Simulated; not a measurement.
# LuSi2Au2, HSE06: a self-consistent calculation at fixed positions

Program: an electronic-structure code (development build), plane waves with its own PAW datasets. The cell is a known structure type with other elements put in, at an estimated volume. It was generated, and needn't be a real material.

## Input

Lengths are in Å, energies in eV and positions fractional. Keys for the starting density, mixing and convergence are left out.

```yaml
crystal:
  lattice:
    - [0.0, 4.168415, 0.0]
    - [4.168415, 0.0, 0.0]
    - [2.084208, 2.084208, -4.993011]
  atoms:
    - { symbol: Lu, position: [0.0, 0.0, 0.0] }
    - { symbol: Si, position: [0.39, 0.39, 0.22] }
    - { symbol: Si, position: [0.61, 0.61, 0.78] }
    - { symbol: Au, position: [0.75, 0.25, 0.5] }
    - { symbol: Au, position: [0.25, 0.75, 0.5] }
kpoints:
  mp_grid: { grid: [3, 3, 2], shift: [0, 0, 0] }
magnetization:
  spin_polarized: false
scf:
  occupations: { method: methfessel_paxton, width: 0.0425 }
hamiltonian:
  pseudopotentials: { kind: paw }
  xc: hse06
basis:
  ecutwfc: 420
```

## Result

The hybrid ran on the mesh above. Its free energy and density were then corrected to a 5×5×4 mesh, by adding the change that a PBE run showed between the two meshes.

- Free energy: -42311.6491 eV per cell, -8462.3298 eV per atom (its zero depends on the PAW datasets)
- Valence electrons: 71
- k-points at the start of the run: 8
- Spin: not polarised

Electrons near each atom are the smooth valence density's integral over a sphere (radii in Å: Lu 1.40, Si 1.40, Au 1.40). The spheres may overlap, only waves up to 11 Å⁻¹ are summed, and the values aren't ionic charges.

| Atom | Electrons |
|---|---|
| Lu 1 | 22.75 |
| Si 2 | 3.81 |
| Si 3 | 3.81 |
| Au 4 | 18.17 |
| Au 5 | 18.17 |

Long-wave Fourier components of the smooth valence density, as its integral over the cell times exp(-iG·r), in electrons:

| h k l | d, Å | Re | Im |
|---|---|---|---|
| 0 0 1 | 4.993 | -9.27 | 0.00 |
| 0 1 0 | 3.847 | 16.5 | 0.00 |
| 0 1 1 | 3.847 | 16.5 | 0.00 |
| 1 0 0 | 3.847 | 16.5 | 0.00 |
| 1 0 1 | 3.847 | 16.5 | 0.00 |
| 1 1 1 | 2.947 | -4.13 | 0.00 |
| 1 -1 0 | 2.947 | -4.18 | 0.00 |
| 0 1 2 | 2.601 | 16.2 | 0.00 |
| 0 1 -1 | 2.601 | 16.2 | 0.00 |
| 1 0 2 | 2.601 | 16.2 | 0.00 |
| 1 0 -1 | 2.601 | 16.2 | 0.00 |
| 1 1 0 | 2.538 | 35.4 | 0.00 |
| 1 1 2 | 2.538 | 35.4 | 0.00 |
| 1 -1 1 | 2.538 | 35.4 | 0.00 |

This state isn't known to be the ground state.
